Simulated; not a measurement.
# Ti2O4, r2SCANh: a self-consistent calculation at fixed positions

Program: an electronic-structure code (development build), plane waves with its own PAW datasets. The cell is strained, with displaced atoms. It was generated, and needn't be a real material.

## Input

Lengths are in Å, energies in eV and positions fractional. Keys for the starting density, mixing and convergence are left out.

```yaml
crystal:
  lattice:
    - [-2.05629014, 2.00645297, 4.90531564]
    - [1.87700361, -1.87984215, 4.78372868]
    - [2.05005076, 1.87360277, -4.85499083]
  atoms:
    - { symbol: Ti, position: [0.02373858, 0.01554375, 0.01721522], spin: 1.0 }
    - { symbol: Ti, position: [0.75028008, 0.23415066, 0.48516688], spin: 1.0 }
    - { symbol: O, position: [0.1832645, 0.15686728, 0.00627712] }
    - { symbol: O, position: [0.91973663, 0.44132483, 0.51629439] }
    - { symbol: O, position: [0.57980733, 0.0853168, 0.50661196] }
    - { symbol: O, position: [0.80518638, 0.80659208, 0.939901] }
kpoints:
  mp_grid: { grid: [3, 3, 4], shift: [0, 0, 0] }
magnetization:
  spin_polarized: true
scf:
  occupations: { method: fermi_dirac, width: 0.1119 }
hamiltonian:
  pseudopotentials: { kind: paw }
  xc: r2scanh
basis:
  ecutwfc: 500
```

## Result

The hybrid ran on the mesh above. Its free energy and density were then corrected to a 5×5×6 mesh, by adding the change that an r2SCAN run showed between the two meshes.

- Free energy: -7282.8701 eV per cell, -1213.8117 eV per atom (its zero depends on the PAW datasets)
- Valence electrons: 48
- k-points at the start of the run: 19
- Spin: collinear, with every site's spin moment under 0.01 μB

Electrons near each atom are the smooth valence density's integral over a sphere (radii in Å: Ti 1.40, O 0.95). The spheres may overlap, only waves up to 11 Å⁻¹ are summed, and the values aren't ionic charges.

| Atom | Electrons |
|---|---|
| Ti 1 | 13.44 |
| Ti 2 | 12.79 |
| O 3 | 6.14 |
| O 4 | 5.90 |
| O 5 | 5.98 |
| O 6 | 5.88 |

Long-wave Fourier components of the smooth valence density, as its integral over the cell times exp(-iG·r), in electrons:

| h k l | d, Å | Re | Im |
|---|---|---|---|
| 1 1 -1 | 4.841 | 0.67 | -1.22 |
| 1 0 -1 | 3.685 | 13.4 | -14.3 |
| 1 0 0 | 3.634 | 11.7 | 11.9 |
| 0 1 0 | 3.592 | 13.0 | -12.6 |
| 0 1 -1 | 3.569 | 14.3 | 12.4 |
| 1 -1 0 | 2.763 | 0.02 | -1.05 |
| 0 0 1 | 2.756 | -0.27 | 0.72 |
| 2 1 -2 | 2.539 | -0.88 | -1.88 |
| 2 1 -1 | 2.513 | -1.96 | -0.03 |
| 1 2 -2 | 2.450 | -1.53 | 1.57 |
| 1 2 -1 | 2.449 | -3.31 | -3.97 |
| 2 0 -1 | 2.446 | 3.58 | -1.61 |
| 2 2 -2 | 2.420 | 4.35 | -1.34 |
| 1 1 -2 | 2.402 | 5.55 | -0.53 |

This state isn't known to be the ground state. A hybrid can settle in a wrong state on a partly filled d or f shell, so these values are doubtful.
